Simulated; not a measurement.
# Ti4O11Ba4, PBE: a self-consistent calculation at fixed positions

Program: an electronic-structure code (development build), plane waves with its own PAW datasets. The cell is a crystal's, with a point defect. It was generated, and needn't be a real material.

## Input

Lengths are in Å, energies in eV and positions fractional. Keys for the starting density, mixing and convergence are left out.

```yaml
crystal:
  lattice:
    - [4.03015354, 4.03015354, 0.0]
    - [-4.03015354, 4.03015354, 0.0]
    - [0.0, 0.0, 8.06030707]
  atoms:
    - { symbol: Ti, position: [0.0, 0.0, 0.0] }
    - { symbol: Ti, position: [0.0, 0.0, 0.5] }
    - { symbol: Ti, position: [0.5, 0.5, 0.001638322], spin: 1.0 }
    - { symbol: Ti, position: [0.5, 0.5, 0.498361678], spin: 1.0 }
    - { symbol: O, position: [0.25, 0.75, 0.0] }
    - { symbol: O, position: [0.25, 0.75, 0.5] }
    - { symbol: O, position: [0.75, 0.25, 0.0] }
    - { symbol: O, position: [0.75, 0.25, 0.5] }
    - { symbol: O, position: [0.25, 0.25, 0.0] }
    - { symbol: O, position: [0.25, 0.25, 0.5] }
    - { symbol: O, position: [0.75, 0.75, 0.0] }
    - { symbol: O, position: [0.75, 0.75, 0.5] }
    - { symbol: O, position: [0.0, 0.0, 0.25] }
    - { symbol: O, position: [0.0, 0.0, 0.75] }
    - { symbol: O, position: [0.5, 0.5, 0.25] }
    - { symbol: Ba, position: [0.5, 0.0, 0.25] }
    - { symbol: Ba, position: [0.5, 0.0, 0.75] }
    - { symbol: Ba, position: [0.0, 0.5, 0.25] }
    - { symbol: Ba, position: [0.0, 0.5, 0.75] }
kpoints:
  mp_grid: { grid: [3, 3, 3], shift: [0.0, 0.0, 0.0] }
magnetization:
  spin_polarized: true
scf:
  occupations: { method: fermi_dirac }
hamiltonian:
  pseudopotentials: { kind: paw }
  xc: pbe
basis:
  ecutwfc: 420
```

## Result

- Free energy: -40067.8625 eV per cell, -2108.8349 eV per atom (its zero depends on the PAW datasets)
- Energy extrapolated to zero smearing: -40067.7750 eV per cell
- Valence electrons: 154
- k-points at the start of the run: 6
- Spin: collinear, with every site's spin moment under 0.01 μB

Electrons near each atom are the smooth valence density's integral over a sphere (radii in Å: Ti 1.40, O 0.95, Ba 1.40). The spheres may overlap, only waves up to 11 Å⁻¹ are summed, and the values aren't ionic charges.

| Atom | Electrons |
|---|---|
| Ti 1 | 11.60 |
| Ti 2 | 11.60 |
| Ti 3 | 11.43 |
| Ti 4 | 11.43 |
| O 5 | 5.68 |
| O 6 | 5.68 |
| O 7 | 5.68 |
| O 8 | 5.68 |
| O 9 | 5.68 |
| O 10 | 5.68 |
| O 11 | 5.68 |
| O 12 | 5.68 |
| O 13 | 5.69 |
| O 14 | 5.69 |
| O 15 | 5.68 |
| Ba 16 | 7.44 |
| Ba 17 | 7.44 |
| Ba 18 | 7.44 |
| Ba 19 | 7.44 |

Long-wave Fourier components of the smooth valence density, as its integral over the cell times exp(-iG·r), in electrons:

| h k l | d, Å | Re | Im |
|---|---|---|---|
| 0 0 1 | 8.060 | 0.00 | -6.05 |
| 0 1 0 | 5.699 | 5.60 | 0.00 |
| 1 0 0 | 5.699 | 5.60 | 0.00 |
| 0 1 1 | 4.654 | 0.00 | 5.59 |
| 0 1 -1 | 4.654 | 0.00 | -5.59 |
| 1 0 1 | 4.654 | 0.00 | 5.59 |
| 1 0 -1 | 4.654 | 0.00 | -5.59 |
| 1 1 0 | 4.030 | 29.0 | 0.00 |
| 1 -1 0 | 4.030 | 29.0 | 0.00 |
| 0 0 2 | 4.030 | 39.4 | 0.00 |
| 1 1 1 | 3.605 | 0.00 | -5.10 |
| 1 1 -1 | 3.605 | 0.00 | 5.10 |
| 1 -1 1 | 3.605 | 0.00 | -5.10 |
| 1 -1 -1 | 3.605 | 0.00 | 5.10 |

This state isn't known to be the ground state.
